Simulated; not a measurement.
# CrS2Li, a composed functional: a self-consistent calculation at fixed positions

Program: an electronic-structure code (development build), plane waves with its own PAW datasets. The cell is strained, with displaced atoms. It was generated, and needn't be a real material.

## Input

Lengths are in Å, energies in eV and positions fractional. Keys for the starting density, mixing and convergence are left out.

```yaml
crystal:
  lattice:
    - [1.72013, 3.079068, 0.051552]
    - [-1.826109, 3.140255, 0.04589]
    - [0.009863, 0.097997, 6.133881]
  atoms:
    - { symbol: Cr, position: [0.989246, 0.010473, 0.002287] }
    - { symbol: S, position: [0.328304, 0.339499, 0.226923] }
    - { symbol: S, position: [0.659367, 0.66845, 0.777389] }
    - { symbol: Li, position: [0.994894, 0.998722, 0.492416] }
kpoints:
  mp_grid: { grid: [6, 6, 3], shift: [0.0, 0.5, 0.5] }
magnetization:
  spin_polarized: false
scf:
  occupations: { method: fermi_dirac }
  lower_state_search: "off"
hamiltonian:
  pseudopotentials: { kind: paw }
  xc: { exchange: b88, correlation: lda }
basis:
  ecutwfc: 420
```

## Result

- Free energy: -5464.5649 eV per cell, -1366.1412 eV per atom (its zero depends on the PAW datasets)
- Energy extrapolated to zero smearing: -5464.4605 eV per cell
- Valence electrons: 29
- k-points at the start of the run: 54
- Spin: not polarised

Electrons near each atom are the smooth valence density's integral over a sphere (radii in Å: Cr 1.40, S 1.32, Li 1.40). The spheres may overlap, only waves up to 11 Å⁻¹ are summed, and the values aren't ionic charges.

| Atom | Electrons |
|---|---|
| Cr 1 | 13.25 |
| S 2 | 5.42 |
| S 3 | 5.40 |
| Li 4 | 2.61 |

Long-wave Fourier components of the smooth valence density, as the integral over the cell of the density times exp(-iG·r), in electrons:

| h k l | d, Å | Re | Im |
|---|---|---|---|
| 0 0 1 | 6.132 | 11.5 | -0.32 |
| 0 1 0 | 3.126 | 8.54 | -0.55 |
| 1 1 0 | 3.107 | 8.71 | 0.06 |
| 0 0 2 | 3.066 | 5.98 | 0.06 |
| 1 0 0 | 3.034 | 8.50 | 0.59 |
| 1 1 1 | 2.808 | 11.0 | -0.28 |
| 0 1 1 | 2.799 | 2.75 | -0.65 |
| 0 1 -1 | 2.771 | 10.6 | -0.43 |
| 1 0 1 | 2.740 | 2.85 | 0.23 |
| 1 1 -1 | 2.737 | 2.81 | 0.04 |
| 1 0 -1 | 2.699 | 10.3 | 0.92 |
| 1 1 2 | 2.218 | 10.7 | -0.01 |
| 0 1 2 | 2.202 | 9.34 | -0.55 |
| 1 0 2 | 2.177 | 9.25 | 0.49 |

This state isn't known to be the ground state. Spin polarisation was switched off, and a magnetic state may lie much lower.
